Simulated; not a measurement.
# MnSb2O6Rh2In4, PBE: a self-consistent calculation at fixed positions

Program: an electronic-structure code (development build), plane waves with its own PAW datasets. The cell is a stack of two films. It was generated, and needn't be a real material.

## Input

Lengths are in Å, energies in eV and positions fractional. Keys for the starting density, mixing and convergence are left out.

```yaml
crystal:
  lattice:
    - [5.039734, -0.060427, 0.010983]
    - [-1.904917, -4.939063, 0.012362]
    - [0.019449, -0.032244, 9.580131]
  atoms:
    - { symbol: Mn, position: [0.244349, 0.989461, 0.059736] }
    - { symbol: Sb, position: [0.893087, 0.305553, 0.292688] }
    - { symbol: Sb, position: [0.56604, 0.653909, 0.297841] }
    - { symbol: O, position: [0.235959, 0.339115, 0.183856] }
    - { symbol: O, position: [0.597856, 0.980395, 0.186224] }
    - { symbol: O, position: [0.88912, 0.630875, 0.182788] }
    - { symbol: O, position: [0.872423, 0.975831, 0.408046] }
    - { symbol: O, position: [0.256336, 0.625724, 0.399622] }
    - { symbol: O, position: [0.599441, 0.341869, 0.405885] }
    - { symbol: Rh, position: [0.311024, 0.698753, 0.842958] }
    - { symbol: Rh, position: [0.507257, 0.467599, 0.596382] }
    - { symbol: In, position: [0.360722, 0.925764, 0.551997] }
    - { symbol: In, position: [0.835778, 0.83014, 0.798222] }
    - { symbol: In, position: [0.431752, 0.237229, 0.882408] }
    - { symbol: In, position: [0.978081, 0.338461, 0.643198] }
kpoints:
  mp_grid: { grid: [4, 4, 2], shift: [0.5, 0.0, 0.5] }
magnetization:
  spin_polarized: false
scf:
  occupations: { method: fermi_dirac }
  lower_state_search: "off"
hamiltonian:
  pseudopotentials: { kind: paw }
  xc: pbe
basis:
  ecutwfc: 420
```

## Result

- Free energy: -55458.3627 eV per cell, -3697.2242 eV per atom (its zero depends on the PAW datasets)
- Energy extrapolated to zero smearing: -55458.1626 eV per cell
- Valence electrons: 167
- k-points at the start of the run: 16
- Spin: not polarised

Electrons near each atom are the smooth valence density's integral over a sphere (radii in Å: Mn 1.40, Sb 1.40, O 0.95, Rh 1.40, In 1.40). The spheres may overlap, only waves up to 11 Å⁻¹ are summed, and the values aren't ionic charges.

| Atom | Electrons |
|---|---|
| Mn 1 | 14.47 |
| Sb 2 | 13.81 |
| Sb 3 | 14.07 |
| O 4 | 5.68 |
| O 5 | 5.70 |
| O 6 | 5.69 |
| O 7 | 5.65 |
| O 8 | 5.86 |
| O 9 | 5.86 |
| Rh 10 | 16.28 |
| Rh 11 | 16.44 |
| In 12 | 11.48 |
| In 13 | 11.56 |
| In 14 | 11.78 |
| In 15 | 11.57 |

Long-wave Fourier components of the smooth valence density, as its integral over the cell times exp(-iG·r), in electrons:

| h k l | d, Å | Re | Im |
|---|---|---|---|
| 0 0 1 | 9.580 | -12.6 | -1.96 |
| 0 1 0 | 4.962 | -9.26 | 4.90 |
| 0 0 2 | 4.790 | -17.6 | 6.51 |
| 1 0 0 | 4.724 | -21.4 | -12.3 |
| 0 1 1 | 4.418 | 13.8 | 6.32 |
| 0 1 -1 | 4.394 | 26.8 | 6.78 |
| 1 0 1 | 4.247 | 19.2 | -23.4 |
| 1 -1 0 | 4.238 | 0.78 | 2.02 |
| 1 0 -1 | 4.226 | -9.32 | -11.1 |
| 1 -1 -1 | 3.876 | -5.19 | -17.8 |
| 1 -1 1 | 3.875 | 5.02 | -12.5 |
| 0 1 2 | 3.458 | 4.42 | -8.37 |
| 0 1 -2 | 3.435 | 29.8 | -3.60 |
| 1 0 2 | 3.374 | -17.7 | -28.2 |

This state isn't known to be the ground state.
